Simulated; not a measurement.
# Cu4Ge2O8, a composed functional: a self-consistent calculation at fixed positions

Program: an electronic-structure code (development build), plane waves with its own PAW datasets. The cell matches entry 1524532 of the Crystallography Open Database, at 1.012 times its volume per atom.

## Input

Lengths are in Å, energies in eV and positions fractional. Keys for the starting density, mixing and convergence are left out.

```yaml
crystal:
  lattice:
    - [-2.8080211, 2.8080211, 4.71685289]
    - [2.8080211, -2.8080211, 4.71685289]
    - [2.8080211, 2.8080211, -4.71685289]
  atoms:
    - { symbol: Cu, position: [0.875, 0.625, 0.25] }
    - { symbol: Cu, position: [0.375, 0.625, 0.25] }
    - { symbol: Cu, position: [0.375, 0.625, 0.75] }
    - { symbol: Cu, position: [0.375, 0.125, 0.75] }
    - { symbol: Ge, position: [0.0, 0.0, 0.0] }
    - { symbol: Ge, position: [0.75, 0.25, 0.5] }
    - { symbol: O, position: [0.6, 0.359, 0.241] }
    - { symbol: O, position: [0.109, 0.368, 0.259] }
    - { symbol: O, position: [0.118, 0.359, 0.759] }
    - { symbol: O, position: [0.109, 0.85, 0.741] }
    - { symbol: O, position: [0.15, 0.891, 0.259] }
    - { symbol: O, position: [0.641, 0.4, 0.759] }
    - { symbol: O, position: [0.632, 0.891, 0.741] }
    - { symbol: O, position: [0.641, 0.882, 0.241] }
kpoints:
  mp_grid: { grid: [4, 4, 5], shift: [0.0, 0.0, 0.0] }
magnetization:
  spin_polarized: false
scf:
  occupations: { method: fermi_dirac }
  lower_state_search: "off"
hamiltonian:
  pseudopotentials: { kind: paw }
  xc: { exchange: slater, correlation: none }
basis:
  ecutwfc: 420
```

## Result

- Free energy: -38530.9098 eV per cell, -2752.2078 eV per atom (its zero depends on the PAW datasets)
- Energy extrapolated to zero smearing: -38530.7697 eV per cell
- Valence electrons: 152
- k-points at the start of the run: 27
- Spin: not polarised

Electrons near each atom are the smooth valence density's integral over a sphere (radii in Å: Cu 1.40, Ge 1.40, O 0.95). The spheres may overlap, only waves up to 11 Å⁻¹ are summed, and the values aren't ionic charges.

| Atom | Electrons |
|---|---|
| Cu 1 | 19.03 |
| Cu 2 | 19.03 |
| Cu 3 | 19.03 |
| Cu 4 | 19.03 |
| Ge 5 | 14.69 |
| Ge 6 | 14.69 |
| O 7 | 5.68 |
| O 8 | 5.68 |
| O 9 | 5.68 |
| O 10 | 5.68 |
| O 11 | 5.68 |
| O 12 | 5.68 |
| O 13 | 5.68 |
| O 14 | 5.68 |

Long-wave Fourier components of the smooth valence density, as its integral over the cell times exp(-iG·r), in electrons:

| h k l | d, Å | Re | Im |
|---|---|---|---|
| 0 1 0 | 4.826 | -11.5 | 11.5 |
| 0 1 -1 | 4.826 | -11.5 | -11.5 |
| 1 0 0 | 4.826 | -11.5 | -11.5 |
| 1 0 -1 | 4.826 | -11.5 | 11.5 |
| 0 2 -1 | 3.038 | 18.5 | 0.00 |
| 1 1 0 | 3.038 | 18.5 | 0.00 |
| 1 1 -2 | 3.038 | 18.5 | 0.00 |
| 2 0 -1 | 3.038 | 18.5 | 0.00 |
| 1 -1 1 | 2.808 | 18.3 | 0.00 |
| 1 -1 -1 | 2.808 | 18.3 | 0.00 |
| 1 2 -2 | 2.744 | 32.7 | -32.7 |
| 1 2 -1 | 2.744 | 32.7 | 32.7 |
| 2 1 -2 | 2.744 | 32.7 | 32.7 |
| 2 1 -1 | 2.744 | 32.7 | -32.7 |

This state isn't known to be the ground state.
